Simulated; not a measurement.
# CuYGa2, PBE with spin-orbit coupling: a self-consistent calculation at fixed positions

Program: an electronic-structure code (development build), plane waves with its own PAW datasets. The cell is a known structure type with other elements put in, at an estimated volume. It was generated, and needn't be a real material.

## Input

Lengths are in Å, energies in eV and positions fractional. Keys for the starting density, mixing and convergence are left out.

```yaml
crystal:
  lattice:
    - [2.020668, 3.499894, 0.0]
    - [-2.020668, 3.499894, 0.0]
    - [0.0, -2.333263, 6.139242]
  atoms:
    - { symbol: Cu, position: [0.0, 0.0, 0.0] }
    - { symbol: "Y", position: [0.5, 0.5, 0.5] }
    - { symbol: Ga, position: [0.108, 0.108, 0.324] }
    - { symbol: Ga, position: [0.892, 0.892, 0.676] }
kpoints:
  mp_grid: { grid: [5, 5, 3], shift: [0.5, 0.5, 0.0] }
magnetization:
  noncollinear: true
  spin_orbit: true
scf:
  occupations: { method: fermi_dirac, width: 0.0309 }
hamiltonian:
  pseudopotentials: { kind: paw_fr }
  xc: pbe
basis:
  ecutwfc: 420
```

## Result

- Free energy: -18036.2534 eV per cell, -4509.0633 eV per atom (its zero depends on the PAW datasets)
- Energy extrapolated to zero smearing: -18036.2488 eV per cell
- Valence electrons: 56
- k-points at the start of the run: 24
- Spin: spinor wavefunctions, with every site's spin moment under 0.01 μB

Electrons near each atom are the smooth valence density's integral over a sphere (radii in Å: Cu 1.40, Y 1.40, Ga 1.40). The spheres may overlap, only waves up to 11 Å⁻¹ are summed, and the values aren't ionic charges.

| Atom | Electrons |
|---|---|
| Cu 1 | 18.97 |
| Y 2 | 9.43 |
| Ga 3 | 12.66 |
| Ga 4 | 12.66 |

Long-wave Fourier components of the smooth valence density, as its integral over the cell times exp(-iG·r), in electrons:

| h k l | d, Å | Re | Im |
|---|---|---|---|
| 0 0 1 | 6.139 | -1.75 | 0.00 |
| 0 1 0 | 3.438 | 24.5 | 0.00 |
| 1 0 0 | 3.438 | 24.5 | 0.00 |
| 1 1 -1 | 3.438 | 24.5 | 0.00 |
| 0 1 -1 | 3.272 | 24.8 | 0.00 |
| 1 0 -1 | 3.272 | 24.8 | 0.00 |
| 1 1 0 | 3.272 | 24.8 | 0.00 |
| 0 0 2 | 3.070 | 9.36 | 0.00 |
| 0 1 1 | 2.786 | 3.07 | 0.00 |
| 1 0 1 | 2.786 | 3.07 | 0.00 |
| 1 1 -2 | 2.786 | 3.06 | 0.00 |
| 0 1 -2 | 2.537 | -6.85 | 0.00 |
| 1 0 -2 | 2.537 | -6.85 | 0.00 |
| 1 1 1 | 2.537 | -6.86 | 0.00 |

This state isn't known to be the ground state.
